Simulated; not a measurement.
# Pb2Rh2, r2SCAN: a self-consistent calculation at fixed positions

Program: an electronic-structure code (development build), plane waves with its own PAW datasets. The cell is a known structure type with other elements put in, at an estimated volume. It was generated, and needn't be a real material.

## Input

Lengths are in Å, energies in eV and positions fractional. Keys for the starting density, mixing and convergence are left out.

```yaml
crystal:
  lattice:
    - [0.0, 3.95445307, 0.0]
    - [3.95445307, 0.0, 0.0]
    - [1.97722654, 1.97722654, -5.88846057]
  atoms:
    - { symbol: Pb, position: [0.111, 0.111, 0.778] }
    - { symbol: Pb, position: [0.889, 0.889, 0.222] }
    - { symbol: Rh, position: [0.323, 0.323, 0.354] }
    - { symbol: Rh, position: [0.677, 0.677, 0.646] }
kpoints:
  mp_grid: { grid: [5, 5, 3], shift: [0.0, 0.0, 0.5] }
magnetization:
  spin_polarized: false
scf:
  occupations: { method: fermi_dirac, width: 0.0295 }
  lower_state_search: "off"
hamiltonian:
  pseudopotentials: { kind: paw }
  xc: r2scan
basis:
  ecutwfc: 500
```

## Result

- Free energy: -36670.2506 eV per cell, -9167.5626 eV per atom (its zero depends on the PAW datasets)
- Energy extrapolated to zero smearing: -36670.2472 eV per cell
- Valence electrons: 62
- k-points at the start of the run: 24
- Spin: not polarised

Electrons near each atom are the smooth valence density's integral over a sphere (radii in Å: Pb 1.40, Rh 1.40). The spheres may overlap, only waves up to 11 Å⁻¹ are summed, and the values aren't ionic charges.

| Atom | Electrons |
|---|---|
| Pb 1 | 12.23 |
| Pb 2 | 12.23 |
| Rh 3 | 16.16 |
| Rh 4 | 16.16 |

Long-wave Fourier components of the smooth valence density, as its integral over the cell times exp(-iG·r), in electrons:

| h k l | d, Å | Re | Im |
|---|---|---|---|
| 0 0 1 | 5.888 | -14.2 | 0.00 |
| 0 1 0 | 3.749 | 2.86 | 0.00 |
| 0 1 1 | 3.749 | 2.86 | 0.00 |
| 1 0 0 | 3.749 | 2.86 | 0.00 |
| 1 0 1 | 3.749 | 2.86 | 0.00 |
| 0 0 2 | 2.944 | -19.2 | 0.00 |
| 1 1 1 | 2.796 | 34.0 | 0.00 |
| 1 -1 0 | 2.796 | 34.0 | 0.00 |
| 0 1 -1 | 2.786 | 12.9 | 0.00 |
| 1 0 -1 | 2.786 | 12.9 | 0.00 |
| 0 1 2 | 2.786 | 12.9 | 0.00 |
| 1 0 2 | 2.786 | 12.9 | 0.00 |
| 1 1 0 | 2.526 | -8.94 | 0.00 |
| 1 -1 1 | 2.526 | -8.93 | 0.00 |

This state isn't known to be the ground state.
